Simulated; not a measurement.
# Sn8O16, r2SCAN +U: a self-consistent calculation at fixed positions

Program: an electronic-structure code (development build), plane waves with its own PAW datasets. The cell is a crystal's, with a point defect. It was generated, and needn't be a real material.

## Input

Lengths are in Å, energies in eV and positions fractional. Keys for the starting density, mixing and convergence are left out.

```yaml
crystal:
  lattice:
    - [4.76294937, 4.76294937, 0.0]
    - [-4.76294937, 4.76294937, 0.0]
    - [0.0, 0.0, 6.28709317]
  atoms:
    - { symbol: Sn, position: [0.0, 0.00583128, 0.007437857] }
    - { symbol: Sn, position: [0.0, 0.00583128, 0.492562143] }
    - { symbol: Sn, position: [0.5, 0.5, 0.0] }
    - { symbol: Sn, position: [0.5, 0.5, 0.5] }
    - { symbol: Sn, position: [0.5, 0.0, 0.25] }
    - { symbol: Sn, position: [0.5, 0.0, 0.75] }
    - { symbol: Sn, position: [0.0, 0.5, 0.25] }
    - { symbol: Sn, position: [0.0, 0.490933573, 0.75] }
    - { symbol: O, position: [0.304, 0.0, 0.0] }
    - { symbol: O, position: [0.304, 0.0, 0.5] }
    - { symbol: O, position: [0.804, 0.5, 0.0] }
    - { symbol: O, position: [0.804, 0.5, 0.5] }
    - { symbol: O, position: [0.696, 0.0, 0.0] }
    - { symbol: O, position: [0.696, 0.0, 0.5] }
    - { symbol: O, position: [0.196, 0.5, 0.0] }
    - { symbol: O, position: [0.196, 0.5, 0.5] }
    - { symbol: O, position: [0.5, 0.696, 0.25] }
    - { symbol: O, position: [0.5, 0.696, 0.75] }
    - { symbol: O, position: [0.0, 0.196, 0.25] }
    - { symbol: O, position: [0.0, 0.196, 0.75] }
    - { symbol: O, position: [0.5, 0.304, 0.25] }
    - { symbol: O, position: [0.5, 0.304, 0.75] }
    - { symbol: O, position: [0.0, 0.804, 0.25] }
    - { symbol: O, position: [0.0, 0.804, 0.75], spin: 1.0 }
kpoints:
  mp_grid: { grid: [3, 3, 3], shift: [0.5, 0.5, 0.5] }
magnetization:
  spin_polarized: true
scf:
  occupations: { method: fermi_dirac }
hamiltonian:
  pseudopotentials: { kind: paw }
  xc: r2scan
  hubbard:
    projectors: all-electron-ortho-atomic
    sites: [{ species: O, l: p, u_eff: 7.05 }]
basis:
  ecutwfc: 500
total_charge: 1
```

## Result

- Free energy: -57379.9133 eV per cell, -2390.8297 eV per atom (its zero depends on the PAW datasets)
- Energy extrapolated to zero smearing: -57379.9133 eV per cell
- Valence electrons: 207
- k-points at the start of the run: 8
- Spin: collinear

Electrons near each atom are the smooth valence density's integral over a sphere (radii in Å: Sn 1.40, O 0.95). The spheres may overlap, only waves up to 11 Å⁻¹ are summed, and the values aren't ionic charges. The spin moments are the program's own, from other spheres that don't overlap.

| Atom | Electrons | Spin moment, μB |
|---|---|---|
| Sn 1 | 12.58 | 0.00 |
| Sn 2 | 12.58 | 0.00 |
| Sn 3 | 12.56 | 0.00 |
| Sn 4 | 12.56 | 0.00 |
| Sn 5 | 12.55 | 0.00 |
| Sn 6 | 12.57 | 0.00 |
| Sn 7 | 12.56 | 0.00 |
| Sn 8 | 12.59 | 0.00 |
| O 9 | 5.89 | 0.01 |
| O 10 | 5.89 | 0.01 |
| O 11 | 5.90 | 0.00 |
| O 12 | 5.90 | 0.00 |
| O 13 | 5.89 | 0.01 |
| O 14 | 5.89 | 0.01 |
| O 15 | 5.90 | 0.00 |
| O 16 | 5.90 | 0.00 |
| O 17 | 5.90 | 0.00 |
| O 18 | 5.90 | 0.00 |
| O 19 | 5.94 | 0.00 |
| O 20 | 5.91 | 0.00 |
| O 21 | 5.90 | 0.00 |
| O 22 | 5.90 | 0.00 |
| O 23 | 5.90 | 0.00 |
| O 24 | 5.57 | 0.86 |

Long-wave Fourier components of the smooth valence density, as its integral over the cell times exp(-iG·r), in electrons:

| h k l | d, Å | Re | Im |
|---|---|---|---|
| 0 1 0 | 6.736 | -0.14 | -1.80 |
| 1 0 0 | 6.736 | -0.34 | 0.00 |
| 0 0 1 | 6.287 | 0.00 | -1.39 |
| 1 1 0 | 4.763 | -0.10 | -1.65 |
| 1 -1 0 | 4.763 | -0.10 | 1.65 |
| 0 1 1 | 4.596 | 0.93 | -1.07 |
| 0 1 -1 | 4.596 | -0.93 | 1.07 |
| 1 0 1 | 4.596 | 0.00 | -1.30 |
| 1 0 -1 | 4.596 | 0.00 | 1.30 |
| 1 1 1 | 3.796 | 0.81 | -0.98 |
| 1 1 -1 | 3.796 | -0.81 | 0.98 |
| 1 -1 1 | 3.796 | -0.81 | -0.98 |
| 1 -1 -1 | 3.796 | 0.81 | 0.98 |
| 0 2 0 | 3.368 | 78.0 | -0.54 |

This state isn't known to be the ground state.
